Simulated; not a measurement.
# As6TeSr2P, B3LYP: a self-consistent calculation at fixed positions

Program: an electronic-structure code (development build), plane waves with its own PAW datasets. The cell is a known structure type with other elements put in, at an estimated volume. It was generated, and needn't be a real material.

## Input

Lengths are in Å, energies in eV and positions fractional. Keys for the starting density, mixing and convergence are left out.

```yaml
crystal:
  lattice:
    - [5.739181, 3.338587, 0.0]
    - [5.739181, -3.338587, 0.0]
    - [-3.839298, 0.0, -5.41641]
  atoms:
    - { symbol: As, position: [0.242, 0.242, 0.242] }
    - { symbol: As, position: [0.758, 0.758, 0.758] }
    - { symbol: Te, position: [0.0, 0.0, 0.0] }
    - { symbol: Sr, position: [0.25, 0.25, 0.75] }
    - { symbol: Sr, position: [0.75, 0.75, 0.25] }
    - { symbol: As, position: [0.7581, 0.2377, 0.7583] }
    - { symbol: As, position: [0.7623, 0.2419, 0.2417] }
    - { symbol: As, position: [0.2419, 0.7623, 0.2417] }
    - { symbol: As, position: [0.2377, 0.7581, 0.7583] }
    - { symbol: P, position: [0.0, 0.0, 0.5] }
kpoints:
  mp_grid: { grid: [2, 2, 2], shift: [0, 0, 0] }
magnetization:
  spin_polarized: false
scf:
  occupations: { method: cold, width: 0.036 }
hamiltonian:
  pseudopotentials: { kind: paw }
  xc: b3lyp
basis:
  ecutwfc: 420
```

## Result

The hybrid ran on the mesh above. Its free energy and density were then corrected to a 4×4×4 mesh, by adding the change that a BLYP run showed between the two meshes.

- Free energy: -44048.7149 eV per cell, -4404.8715 eV per atom (its zero depends on the PAW datasets)
- Valence electrons: 131
- k-points at the start of the run: 6
- Spin: not polarised

Electrons near each atom are the smooth valence density's integral over a sphere (radii in Å: As 1.40, Te 1.40, Sr 1.40, P 1.39). The spheres may overlap, only waves up to 11 Å⁻¹ are summed, and the values aren't ionic charges.

| Atom | Electrons |
|---|---|
| As 1 | 14.25 |
| As 2 | 14.25 |
| Te 3 | 15.49 |
| Sr 4 | 8.29 |
| Sr 5 | 8.29 |
| As 6 | 14.40 |
| As 7 | 14.40 |
| As 8 | 14.40 |
| As 9 | 14.40 |
| P 10 | 5.41 |

Long-wave Fourier components of the smooth valence density, as its integral over the cell times exp(-iG·r), in electrons:

| h k l | d, Å | Re | Im |
|---|---|---|---|
| 0 1 0 | 5.437 | 21.5 | 0.00 |
| 1 0 0 | 5.437 | 21.5 | 0.00 |
| 0 0 1 | 5.416 | 13.5 | 0.00 |
| 1 1 -1 | 5.416 | 14.9 | 0.00 |
| 0 1 -1 | 4.708 | 20.5 | 0.00 |
| 1 0 -1 | 4.708 | 20.5 | 0.00 |
| 1 1 0 | 4.682 | 26.8 | 0.00 |
| 1 -1 0 | 3.339 | 1.80 | 0.00 |
| 0 1 1 | 3.320 | -3.05 | 0.00 |
| 1 0 1 | 3.320 | -3.05 | 0.00 |
| 1 2 -1 | 3.320 | -2.90 | 0.00 |
| 2 1 -1 | 3.320 | -2.90 | 0.00 |
| 1 1 -2 | 3.320 | 1.53 | 0.00 |
| 1 -1 1 | 2.842 | 6.21 | 0.00 |

This state isn't known to be the ground state.
